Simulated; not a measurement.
# TiS2Cr, PBE +U: a self-consistent calculation at fixed positions

Program: an electronic-structure code (development build), plane waves with its own PAW datasets. The cell is a known structure type with other elements put in, at an estimated volume. It was generated, and needn't be a real material.

## Input

Lengths are in Å, energies in eV and positions fractional. Keys for the starting density, mixing and convergence are left out.

```yaml
crystal:
  lattice:
    - [3.47586496, 0.0, 0.0]
    - [-1.73793248, 3.01019389, 0.0]
    - [-1.73793248, 1.00339796, 6.38979909]
  atoms:
    - { symbol: Ti, position: [0.5, 0.5, 0.5], spin: 1.0 }
    - { symbol: S, position: [0.263, 0.737, 0.789] }
    - { symbol: S, position: [0.737, 0.263, 0.211] }
    - { symbol: Cr, position: [0.0, 0.0, 0.0], spin: 3.0 }
kpoints:
  mp_grid: { grid: [6, 6, 3], shift: [0.5, 0.5, 0.5] }
magnetization:
  spin_polarized: true
scf:
  occupations: { method: cold, width: 0.1824 }
hamiltonian:
  pseudopotentials: { kind: paw }
  xc: pbe
  hubbard:
    projectors: all-electron-ortho-atomic
    sites:
      - { species: Cr, l: d, u_eff: 6.95 }
      - { species: Ti, l: d, u_eff: 4.71 }
      - { species: S, l: p, u_eff: 0.0 }
    v: [{ species: [Cr, S], l: [d, p], v: 0.52, r_cut: 2.901 }]
basis:
  ecutwfc: 420
```

## Result

- Free energy: -7678.8125 eV per cell, -1919.7031 eV per atom (its zero depends on the PAW datasets)
- Energy extrapolated to zero smearing: -7678.8128 eV per cell
- Valence electrons: 38
- k-points at the start of the run: 54 (the crystal's symmetry wasn't imposed)
- Spin: collinear
- Total spin moment of the cell: about 6.0 μB

Electrons near each atom are the smooth valence density's integral over a sphere (radii in Å: Ti 1.40, S 1.32, Cr 1.40). The spheres may overlap, only waves up to 11 Å⁻¹ are summed, and the values aren't ionic charges. The spin moments are the program's own, from other spheres that don't overlap.

| Atom | Electrons | Spin moment, μB |
|---|---|---|
| Ti 1 | 10.60 | 1.68 |
| S 2 | 5.61 | -0.04 |
| S 3 | 5.61 | -0.04 |
| Cr 4 | 13.40 | 3.44 |

Long-wave Fourier components of the smooth valence density, as its integral over the cell times exp(-iG·r), in electrons:

| h k l | d, Å | Re | Im |
|---|---|---|---|
| 0 0 1 | 6.390 | 4.61 | 0.00 |
| 0 0 2 | 3.195 | 12.0 | 0.00 |
| 0 1 0 | 2.974 | 1.61 | 0.00 |
| 1 0 0 | 2.974 | 1.66 | 0.00 |
| 1 -1 -1 | 2.974 | 1.66 | 0.00 |
| 0 1 1 | 2.872 | 11.3 | 0.00 |
| 1 0 -1 | 2.872 | 11.3 | 0.00 |
| 1 -1 0 | 2.872 | 11.3 | 0.00 |
| 0 1 -1 | 2.549 | 18.3 | 0.00 |
| 1 0 1 | 2.549 | 18.4 | 0.00 |
| 1 -1 -2 | 2.549 | 18.5 | 0.00 |
| 0 1 2 | 2.368 | 0.64 | 0.00 |
| 1 0 -2 | 2.368 | 0.75 | 0.00 |
| 1 -1 1 | 2.368 | 0.74 | 0.00 |

This state isn't known to be the ground state.
